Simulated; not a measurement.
# Yb2P2O8, PBE: a self-consistent calculation at fixed positions

Program: an electronic-structure code (development build), plane waves with its own PAW datasets. The cell is a slab in vacuum. It was generated, and needn't be a real material.

## Input

Lengths are in Å, energies in eV and positions fractional. Keys for the starting density, mixing and convergence are left out.

```yaml
crystal:
  lattice:
    - [5.636654, 0.0, 0.0]
    - [-1.710959, -5.327115, 0.0]
    - [0.0, 0.0, 15.444579]
  atoms:
    - { symbol: Yb, position: [0.361761, 0.630045, 0.259854] }
    - { symbol: Yb, position: [0.19258, 0.80461, 0.038778] }
    - { symbol: P, position: [0.968355, 0.022205, 0.189072] }
    - { symbol: P, position: [0.580945, 0.413067, 0.110659] }
    - { symbol: O, position: [0.951723, 0.05051, 0.088697] }
    - { symbol: O, position: [0.832922, 0.52208, 0.065849] }
    - { symbol: O, position: [0.143977, 0.87036, 0.19202] }
    - { symbol: O, position: [0.477102, 0.177862, 0.063926] }
    - { symbol: O, position: [0.610648, 0.396429, 0.21474] }
    - { symbol: O, position: [0.079761, 0.282271, 0.235676] }
    - { symbol: O, position: [0.42621, 0.592284, 0.110052] }
    - { symbol: O, position: [0.729793, 0.919246, 0.235562] }
kpoints:
  mp_grid: { grid: [4, 4, 1], shift: [0.0, 0.5, 0.0] }
magnetization:
  spin_polarized: false
scf:
  occupations: { method: fermi_dirac }
  lower_state_search: "off"
hamiltonian:
  pseudopotentials: { kind: paw }
  xc: pbe
basis:
  ecutwfc: 420
```

## Result

- Free energy: -33648.0803 eV per cell, -2804.0067 eV per atom (its zero depends on the PAW datasets)
- Energy extrapolated to zero smearing: -33647.8097 eV per cell
- Valence electrons: 106
- k-points at the start of the run: 8
- Spin: not polarised

Electrons near each atom are the smooth valence density's integral over a sphere (radii in Å: Yb 1.40, P 1.39, O 0.95). The spheres may overlap, only waves up to 11 Å⁻¹ are summed, and the values aren't ionic charges.

| Atom | Electrons |
|---|---|
| Yb 1 | 22.07 |
| Yb 2 | 22.02 |
| P 3 | 10.09 |
| P 4 | 10.00 |
| O 5 | 5.81 |
| O 6 | 5.89 |
| O 7 | 5.96 |
| O 8 | 5.97 |
| O 9 | 5.75 |
| O 10 | 5.85 |
| O 11 | 5.94 |
| O 12 | 5.94 |

Long-wave Fourier components of the smooth valence density, as its integral over the cell times exp(-iG·r), in electrons:

| h k l | d, Å | Re | Im |
|---|---|---|---|
| 0 0 1 | 15.445 | 52.0 | -71.7 |
| 0 0 2 | 7.722 | -14.2 | -42.8 |
| 1 0 0 | 5.367 | -4.64 | -27.1 |
| 0 1 0 | 5.327 | -5.94 | 26.8 |
| 0 0 3 | 5.148 | 3.72 | 1.74 |
| 1 0 1 | 5.069 | -9.74 | -4.94 |
| 1 0 -1 | 5.069 | 20.8 | -21.7 |
| 0 1 1 | 5.036 | 20.3 | 23.0 |
| 0 1 -1 | 5.036 | -9.64 | 4.13 |
| 1 -1 0 | 4.538 | -5.60 | 2.45 |
| 1 0 2 | 4.407 | 8.80 | -4.59 |
| 1 0 -2 | 4.407 | 17.1 | 2.24 |
| 0 1 2 | 4.385 | 18.2 | -1.83 |
| 0 1 -2 | 4.385 | 8.99 | 5.09 |

This state isn't known to be the ground state.
